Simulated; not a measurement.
# GeLiGa, PBE: a self-consistent calculation at fixed positions

Program: an electronic-structure code (development build), plane waves with its own PAW datasets. The cell is a known structure type with other elements put in, then strained and with its atoms displaced. It was generated, and needn't be a real material.

## Input

Lengths are in Å, energies in eV and positions fractional. Keys for the starting density, mixing and convergence are left out.

```yaml
crystal:
  lattice:
    - [-0.023421, 2.951344, 2.955731]
    - [3.117738, 0.000782, 2.931527]
    - [3.235636, 3.045038, -0.117116]
  atoms:
    - { symbol: Ge, position: [0.455524, 0.544989, 0.485311] }
    - { symbol: Li, position: [0.776397, 0.747265, 0.719475] }
    - { symbol: Ga, position: [0.259864, 0.221546, 0.259425] }
kpoints:
  mp_grid: { grid: [5, 5, 5], shift: [0.5, 0.5, 0.5] }
magnetization:
  spin_polarized: false
scf:
  occupations: { method: fermi_dirac }
  lower_state_search: "off"
hamiltonian:
  pseudopotentials: { kind: paw }
  xc: pbe
basis:
  ecutwfc: 420
```

## Result

- Free energy: -8283.1472 eV per cell, -2761.0491 eV per atom (its zero depends on the PAW datasets)
- Energy extrapolated to zero smearing: -8283.1428 eV per cell
- Valence electrons: 30
- k-points at the start of the run: 63
- Spin: not polarised

Electrons near each atom are the smooth valence density's integral over a sphere (radii in Å: Ge 1.40, Li 1.40, Ga 1.40). The spheres may overlap, only waves up to 11 Å⁻¹ are summed, and the values aren't ionic charges.

| Atom | Electrons |
|---|---|
| Ge 1 | 13.06 |
| Li 2 | 2.78 |
| Ga 3 | 12.00 |

Long-wave Fourier components of the smooth valence density, as the integral over the cell of the density times exp(-iG·r), in electrons:

| h k l | d, Å | Re | Im |
|---|---|---|---|
| 0 0 1 | 3.658 | -11.7 | -8.96 |
| 1 0 0 | 3.510 | -10.4 | -10.7 |
| 0 1 0 | 3.481 | -8.42 | -4.70 |
| 1 1 1 | 3.476 | -10.9 | 6.84 |
| 0 1 1 | 3.185 | -1.28 | -3.43 |
| 1 1 0 | 2.999 | -1.11 | -0.80 |
| 1 0 1 | 2.996 | -1.79 | 4.57 |
| 1 0 -1 | 2.234 | 16.8 | 0.90 |
| 1 1 2 | 2.215 | 16.8 | 1.77 |
| 0 1 -1 | 2.152 | 15.8 | -1.34 |
| 1 -1 0 | 2.151 | 15.1 | 2.03 |
| 1 2 1 | 2.136 | 16.1 | 0.33 |
| 2 1 1 | 2.088 | 15.7 | 2.48 |
| 0 1 2 | 1.946 | -6.86 | 6.13 |

This state isn't known to be the ground state.
